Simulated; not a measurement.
# ZrIn3, a composed functional: a self-consistent calculation at fixed positions

Program: an electronic-structure code (development build), plane waves with its own PAW datasets. The cell is a known structure type with other elements put in, then strained and with its atoms displaced. It was generated, and needn't be a real material.

## Input

Lengths are in Å, energies in eV and positions fractional. Keys for the starting density, mixing and convergence are left out.

```yaml
crystal:
  lattice:
    - [4.631896, -0.040973, -0.023301]
    - [-0.040973, 4.560049, -0.11901]
    - [-0.023301, -0.11901, 4.781104]
  atoms:
    - { symbol: Zr, position: [0.948722, 0.941554, 0.001457] }
    - { symbol: In, position: [0.978617, 0.506467, 0.512252] }
    - { symbol: In, position: [0.492739, 0.020206, 0.503909] }
    - { symbol: In, position: [0.468163, 0.509115, 0.054648] }
kpoints:
  mp_grid: { grid: [4, 4, 4], shift: [0.5, 0.5, 0.5] }
magnetization:
  spin_polarized: false
scf:
  occupations: { method: gaussian, width: 0.0199 }
  lower_state_search: "off"
hamiltonian:
  pseudopotentials: { kind: paw }
  xc: { exchange: { slater: 0.51, pbe: 0.49 }, correlation: vwn5 }
basis:
  ecutwfc: 420
```

## Result

- Free energy: -20813.7328 eV per cell, -5203.4332 eV per atom (its zero depends on the PAW datasets)
- Energy extrapolated to zero smearing: -20813.7320 eV per cell
- Valence electrons: 51
- k-points at the start of the run: 32
- Spin: not polarised

Electrons near each atom are the smooth valence density's integral over a sphere (radii in Å: Zr 1.40, In 1.40). The spheres may overlap, only waves up to 11 Å⁻¹ are summed, and the values aren't ionic charges.

| Atom | Electrons |
|---|---|
| Zr 1 | 9.89 |
| In 2 | 11.50 |
| In 3 | 11.48 |
| In 4 | 11.51 |

Long-wave Fourier components of the smooth valence density, as its integral over the cell times exp(-iG·r), in electrons:

| h k l | d, Å | Re | Im |
|---|---|---|---|
| 0 0 1 | 4.776 | -2.01 | -2.45 |
| 1 0 0 | 4.631 | -1.82 | 1.63 |
| 0 1 0 | 4.555 | -2.14 | 2.82 |
| 0 1 -1 | 3.384 | -1.79 | 1.31 |
| 1 0 -1 | 3.343 | -0.73 | -3.28 |
| 1 0 1 | 3.307 | -1.96 | 2.90 |
| 1 -1 0 | 3.277 | -1.76 | -1.07 |
| 1 1 0 | 3.218 | -3.26 | 5.12 |
| 0 1 1 | 3.215 | -1.52 | 5.64 |
| 1 -1 1 | 2.740 | 26.0 | 0.81 |
| 1 1 -1 | 2.724 | 23.8 | 7.36 |
| 1 -1 -1 | 2.666 | 23.7 | 6.64 |
| 1 1 1 | 2.617 | 23.4 | 1.16 |
| 0 0 2 | 2.388 | 20.7 | -5.10 |

This state isn't known to be the ground state.
